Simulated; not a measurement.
# Y3Sb3Pt3CsCdCl3, PBE: a self-consistent calculation at fixed positions

Program: an electronic-structure code (development build), plane waves with its own PAW datasets. The cell is a stack of two films. It was generated, and needn't be a real material.

## Input

Lengths are in Å, energies in eV and positions fractional. Keys for the starting density, mixing and convergence are left out.

```yaml
crystal:
  lattice:
    - [5.876684, 0.012621, -0.114644]
    - [-0.010565, -5.025474, -0.019406]
    - [-0.252306, 0.05102, 12.973301]
  atoms:
    - { symbol: "Y", position: [0.905458, 0.006356, 0.10838] }
    - { symbol: "Y", position: [0.40245, 0.529066, 0.262591] }
    - { symbol: "Y", position: [0.867891, 0.992173, 0.470314] }
    - { symbol: Sb, position: [0.406601, 0.049921, 0.100567] }
    - { symbol: Sb, position: [0.898045, 0.510309, 0.274635] }
    - { symbol: Sb, position: [0.391425, 0.008211, 0.459747] }
    - { symbol: Pt, position: [0.613527, 0.499873, 0.101546] }
    - { symbol: Pt, position: [0.14995, 0.019489, 0.290483] }
    - { symbol: Pt, position: [0.665182, 0.489516, 0.48599] }
    - { symbol: Cs, position: [0.593924, 0.340566, 0.879142] }
    - { symbol: Cd, position: [0.03572, 0.801732, 0.687618] }
    - { symbol: Cl, position: [0.12403, 0.825277, 0.882618] }
    - { symbol: Cl, position: [0.074405, 0.300573, 0.687916] }
    - { symbol: Cl, position: [0.585742, 0.797968, 0.678179] }
kpoints:
  mp_grid: { grid: [3, 4, 2], shift: [0.0, 0.0, 0.0] }
magnetization:
  spin_polarized: false
scf:
  occupations: { method: fermi_dirac }
  lower_state_search: "off"
hamiltonian:
  pseudopotentials: { kind: paw }
  xc: pbe
basis:
  ecutwfc: 420
```

## Result

- Free energy: -85742.6891 eV per cell, -6124.4778 eV per atom (its zero depends on the PAW datasets)
- Energy extrapolated to zero smearing: -85742.6087 eV per cell
- Valence electrons: 182
- k-points at the start of the run: 14
- Spin: not polarised

Electrons near each atom are the smooth valence density's integral over a sphere (radii in Å: Y 1.40, Sb 1.40, Pt 1.40, Cs 1.40, Cd 1.40, Cl 1.28). The spheres may overlap, only waves up to 11 Å⁻¹ are summed, and the values aren't ionic charges.

| Atom | Electrons |
|---|---|
| Y 1 | 8.95 |
| Y 2 | 9.10 |
| Y 3 | 8.99 |
| Sb 4 | 13.32 |
| Sb 5 | 13.19 |
| Sb 6 | 13.22 |
| Pt 7 | 17.21 |
| Pt 8 | 17.15 |
| Pt 9 | 16.89 |
| Cs 10 | 6.71 |
| Cd 11 | 18.67 |
| Cl 12 | 6.20 |
| Cl 13 | 6.23 |
| Cl 14 | 6.17 |

Long-wave Fourier components of the smooth valence density, as its integral over the cell times exp(-iG·r), in electrons:

| h k l | d, Å | Re | Im |
|---|---|---|---|
| 0 0 1 | 12.966 | -17.2 | -33.7 |
| 0 0 2 | 6.483 | -9.22 | -19.9 |
| 1 0 0 | 5.873 | 1.10 | 5.60 |
| 1 0 -1 | 5.430 | -10.4 | -16.7 |
| 1 0 1 | 5.273 | -11.4 | 11.5 |
| 0 1 0 | 5.025 | 9.32 | 11.3 |
| 0 1 -1 | 4.698 | 11.7 | -11.5 |
| 0 1 1 | 4.673 | -21.3 | -4.22 |
| 1 0 -2 | 4.439 | -45.7 | 18.5 |
| 0 0 3 | 4.322 | -5.13 | -19.8 |
| 1 0 2 | 4.271 | -27.3 | 25.9 |
| 0 1 -2 | 3.987 | -2.30 | -12.3 |
| 0 1 2 | 3.957 | 12.9 | -12.5 |
| 1 -1 0 | 3.827 | 18.8 | -53.9 |

This state isn't known to be the ground state.
